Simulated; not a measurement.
# Ni4Si2O8, PBE +U: a self-consistent calculation at fixed positions

Program: an electronic-structure code (development build), plane waves with its own PAW datasets. The cell matches entry 9000728 of the Crystallography Open Database, at 0.988 times its volume per atom.

## Input

Lengths are in Å, energies in eV and positions fractional. Keys for the starting density, mixing and convergence are left out.

```yaml
crystal:
  lattice:
    - [0.0, 4.00552784, 4.00552784]
    - [4.00552784, 0.0, 4.00552784]
    - [4.00552784, 4.00552784, 0.0]
  atoms:
    - { symbol: Ni, position: [0.5, 0.5, 0.5] }
    - { symbol: Ni, position: [0.0, 0.5, 0.5] }
    - { symbol: Ni, position: [0.5, 0.5, 0.0] }
    - { symbol: Ni, position: [0.5, 0.0, 0.5] }
    - { symbol: Si, position: [0.125, 0.125, 0.125] }
    - { symbol: Si, position: [0.875, 0.875, 0.875] }
    - { symbol: O, position: [0.2439, 0.2439, 0.2439] }
    - { symbol: O, position: [0.2317, 0.7561, 0.7561] }
    - { symbol: O, position: [0.2439, 0.2439, 0.7683] }
    - { symbol: O, position: [0.7561, 0.2317, 0.7561] }
    - { symbol: O, position: [0.7683, 0.2439, 0.2439] }
    - { symbol: O, position: [0.7561, 0.7561, 0.7561] }
    - { symbol: O, position: [0.2439, 0.7683, 0.2439] }
    - { symbol: O, position: [0.7561, 0.7561, 0.2317] }
kpoints:
  mp_grid: { grid: [4, 4, 4], shift: [0.0, 0.0, 0.0] }
magnetization:
  spin_polarized: true
scf:
  occupations: { method: fermi_dirac, width: 0.0117 }
hamiltonian:
  pseudopotentials: { kind: paw }
  xc: pbe
  hubbard:
    projectors: all-electron-ortho-atomic
    sites: [{ species: Ni, l: d, u_eff: 4.27 }]
basis:
  ecutwfc: 420
```

## Result

- Free energy: -29168.0417 eV per cell, -2083.4316 eV per atom (its zero depends on the PAW datasets)
- Energy extrapolated to zero smearing: -29168.0417 eV per cell
- Valence electrons: 128
- k-points at the start of the run: 36 (the crystal's symmetry wasn't imposed)
- Spin: collinear
- Total spin moment of the cell: about 8.0 μB

Electrons near each atom are the smooth valence density's integral over a sphere (radii in Å: Ni 1.38, Si 1.40, O 0.95). The spheres may overlap, only waves up to 11 Å⁻¹ are summed, and the values aren't ionic charges. The spin moments are the program's own, from other spheres that don't overlap.

| Atom | Electrons | Spin moment, μB |
|---|---|---|
| Ni 1 | 17.74 | 1.66 |
| Ni 2 | 17.74 | 1.66 |
| Ni 3 | 17.74 | 1.66 |
| Ni 4 | 17.74 | 1.66 |
| Si 5 | 6.83 | 0.01 |
| Si 6 | 6.83 | 0.01 |
| O 7 | 5.88 | 0.12 |
| O 8 | 5.88 | 0.12 |
| O 9 | 5.88 | 0.12 |
| O 10 | 5.88 | 0.12 |
| O 11 | 5.88 | 0.12 |
| O 12 | 5.88 | 0.12 |
| O 13 | 5.88 | 0.12 |
| O 14 | 5.88 | 0.12 |

Long-wave Fourier components of the smooth valence density, as its integral over the cell times exp(-iG·r), in electrons:

| h k l | d, Å | Re | Im |
|---|---|---|---|
| 0 0 1 | 4.625 | -25.7 | 0.00 |
| 0 1 0 | 4.625 | -25.7 | 0.00 |
| 1 0 0 | 4.625 | -25.7 | 0.00 |
| 1 1 1 | 4.625 | 25.7 | 0.00 |
| 0 1 -1 | 2.832 | 1.66 | 0.00 |
| 1 0 -1 | 2.832 | 1.66 | 0.00 |
| 1 1 2 | 2.832 | -1.66 | 0.00 |
| 1 2 1 | 2.832 | -1.66 | 0.00 |
| 1 -1 0 | 2.832 | 1.66 | 0.00 |
| 2 1 1 | 2.832 | -1.66 | 0.00 |
| 0 1 2 | 2.415 | -25.2 | 0.00 |
| 0 2 1 | 2.415 | -25.2 | 0.00 |
| 1 0 2 | 2.415 | -25.2 | 0.00 |
| 1 1 -1 | 2.415 | 25.2 | 0.00 |

This state isn't known to be the ground state.
